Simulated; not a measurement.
# FeGeAg2S4, r2SCAN with spin-orbit coupling: a self-consistent calculation at fixed positions

Program: an electronic-structure code (development build), plane waves with its own PAW datasets. The cell is a known structure type with other elements put in, then strained and with its atoms displaced. It was generated, and needn't be a real material.

## Input

Lengths are in Å, energies in eV and positions fractional. Keys for the starting density, mixing and convergence are left out.

```yaml
crystal:
  lattice:
    - [-0.066943, 5.935753, -0.011086]
    - [5.64195, -0.066943, -0.017511]
    - [2.804221, 2.944989, -5.493362]
  atoms:
    - { symbol: Fe, position: [0.013075, 0.991176, 0.010735], spin: 4, spin_axis: [-0.01128, 0.99993, -0.00187] }
    - { symbol: Ge, position: [0.494754, 0.502853, 0.997395] }
    - { symbol: Ag, position: [0.260745, 0.740266, 0.498786] }
    - { symbol: Ag, position: [0.75023, 0.238861, 0.494437] }
    - { symbol: S, position: [0.359701, 0.36254, 0.745601] }
    - { symbol: S, position: [0.668589, 0.0611, 0.258447] }
    - { symbol: S, position: [0.864205, 0.873822, 0.743446] }
    - { symbol: S, position: [0.109481, 0.613309, 0.258622] }
kpoints:
  mp_grid: { grid: [4, 4, 4], shift: [0.5, 0.5, 0.0] }
magnetization:
  noncollinear: true
  spin_orbit: true
scf:
  occupations: { method: fermi_dirac }
hamiltonian:
  pseudopotentials: { kind: paw_fr }
  xc: r2scan
basis:
  ecutwfc: 500
```

## Result

- Free energy: -27600.6840 eV per cell, -3450.0855 eV per atom (its zero depends on the PAW datasets)
- Energy extrapolated to zero smearing: -27600.6517 eV per cell
- Valence electrons: 92
- k-points at the start of the run: 64
- Spin: spinor wavefunctions
- Total spin moment of the cell: about (-0.1, 4.0, 0.0) μB

Electrons near each atom are the smooth valence density's integral over a sphere (radii in Å: Fe 1.40, Ge 1.40, Ag 1.40, S 1.32). The spheres may overlap, only waves up to 11 Å⁻¹ are summed, and the values aren't ionic charges. The spin moments are the program's own, under a smooth weight round each atom that overlaps its neighbours', so an atom can show some of a neighbour's spin and they needn't add up to the total.

| Atom | Electrons | Spin moment (x, y, z), μB |
|---|---|---|
| Fe 1 | 15.28 | -0.04, 3.43, -0.01 |
| Ge 2 | 12.57 | 0.00, -0.03, 0.00 |
| Ag 3 | 18.16 | 0.00, 0.04, 0.00 |
| Ag 4 | 18.22 | 0.00, 0.04, 0.00 |
| S 5 | 5.39 | 0.00, 0.07, 0.00 |
| S 6 | 5.42 | 0.00, 0.14, 0.00 |
| S 7 | 5.34 | 0.00, 0.03, 0.00 |
| S 8 | 5.39 | 0.00, 0.04, 0.00 |

Long-wave Fourier components of the smooth valence density, as its integral over the cell times exp(-iG·r), in electrons:

| h k l | d, Å | Re | Im |
|---|---|---|---|
| 0 0 1 | 5.479 | -7.78 | -1.49 |
| 1 0 1 | 5.227 | 4.44 | -3.96 |
| 1 0 0 | 5.210 | 2.27 | -0.43 |
| 0 1 1 | 5.028 | 2.78 | -0.90 |
| 0 1 0 | 5.003 | 3.11 | 1.99 |
| 1 -1 0 | 4.137 | -5.34 | 4.48 |
| 1 1 1 | 4.042 | -6.05 | -2.94 |
| 1 -1 -1 | 3.304 | 47.0 | -15.3 |
| 1 -1 1 | 3.298 | 50.1 | 7.45 |
| 1 1 2 | 3.264 | 49.6 | -11.4 |
| 1 1 0 | 3.242 | 46.6 | 12.5 |
| 1 0 2 | 3.116 | -0.93 | -3.69 |
| 1 0 -1 | 3.105 | 1.48 | 0.32 |
| 0 1 2 | 3.075 | 1.90 | -1.62 |

This state isn't known to be the ground state.
